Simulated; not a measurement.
# Ho2H2O6, PBE: a self-consistent calculation at fixed positions

Program: an electronic-structure code (development build), plane waves with its own PAW datasets. The cell is a known structure type with other elements put in, at an estimated volume. It was generated, and needn't be a real material.

## Input

Lengths are in Å, energies in eV and positions fractional. Keys for the starting density, mixing and convergence are left out.

```yaml
crystal:
  lattice:
    - [2.47118947, 4.28022497, 0.0]
    - [-2.47118947, 4.28022497, 0.0]
    - [0.0, -2.85348331, 5.71377326]
  atoms:
    - { symbol: Ho, position: [0.0, 0.0, 0.0], spin: 4.0 }
    - { symbol: Ho, position: [0.5, 0.5, 0.5], spin: 4.0 }
    - { symbol: H, position: [0.25, 0.25, 0.75] }
    - { symbol: H, position: [0.75, 0.75, 0.25] }
    - { symbol: O, position: [0.512, 0.988, 0.75] }
    - { symbol: O, position: [0.25, 0.512, 0.75] }
    - { symbol: O, position: [0.988, 0.25, 0.75] }
    - { symbol: O, position: [0.488, 0.012, 0.25] }
    - { symbol: O, position: [0.75, 0.488, 0.25] }
    - { symbol: O, position: [0.012, 0.75, 0.25] }
kpoints:
  mp_grid: { grid: [4, 4, 3], shift: [0.0, 0.0, 0.0] }
magnetization:
  spin_polarized: true
scf:
  occupations: { method: tetrahedron }
hamiltonian:
  pseudopotentials: { kind: paw }
  xc: pbe
basis:
  ecutwfc: 420
```

## Result

- Free energy: -26072.9827 eV per cell, -2607.2983 eV per atom (its zero depends on the PAW datasets)
- Valence electrons: 80
- k-points at the start of the run: 17
- Spin: collinear
- Total spin moment of the cell: about 12.0 μB

Electrons near each atom are the smooth valence density's integral over a sphere (radii in Å: Ho 1.40, H 0.66, O 0.95). The spheres may overlap, only waves up to 11 Å⁻¹ are summed, and the values aren't ionic charges. The spin moments are the program's own, from other spheres that don't overlap.

| Atom | Electrons | Spin moment, μB |
|---|---|---|
| Ho 1 | 18.75 | 3.96 |
| Ho 2 | 18.75 | 3.96 |
| H 3 | 0.77 | 0.00 |
| H 4 | 0.77 | 0.00 |
| O 5 | 5.55 | 0.41 |
| O 6 | 5.55 | 0.41 |
| O 7 | 5.55 | 0.41 |
| O 8 | 5.55 | 0.41 |
| O 9 | 5.55 | 0.41 |
| O 10 | 5.55 | 0.41 |

Long-wave Fourier components of the smooth valence density, as its integral over the cell times exp(-iG·r), in electrons:

| h k l | d, Å | Re | Im |
|---|---|---|---|
| 1 1 0 | 3.829 | 21.0 | 0.00 |
| 0 1 -1 | 3.829 | 21.0 | 0.00 |
| 1 0 -1 | 3.829 | 21.0 | 0.00 |
| 0 1 1 | 3.028 | 35.5 | 0.00 |
| 1 0 1 | 3.028 | 35.5 | 0.00 |
| 1 1 -2 | 3.028 | 35.5 | 0.00 |
| 0 0 2 | 2.857 | -0.65 | 0.00 |
| 1 2 -1 | 2.471 | 15.2 | 0.00 |
| 1 -1 0 | 2.471 | 15.2 | 0.00 |
| 2 1 -1 | 2.471 | 15.2 | 0.00 |
| 1 2 0 | 2.268 | -15.1 | 0.00 |
| 1 2 -2 | 2.268 | 15.1 | 0.00 |
| 2 1 0 | 2.268 | 15.1 | 0.00 |
| 2 1 -2 | 2.268 | -15.1 | 0.00 |

This state isn't known to be the ground state. An open f shell has many self-consistent states, and a run often ends in a higher one.
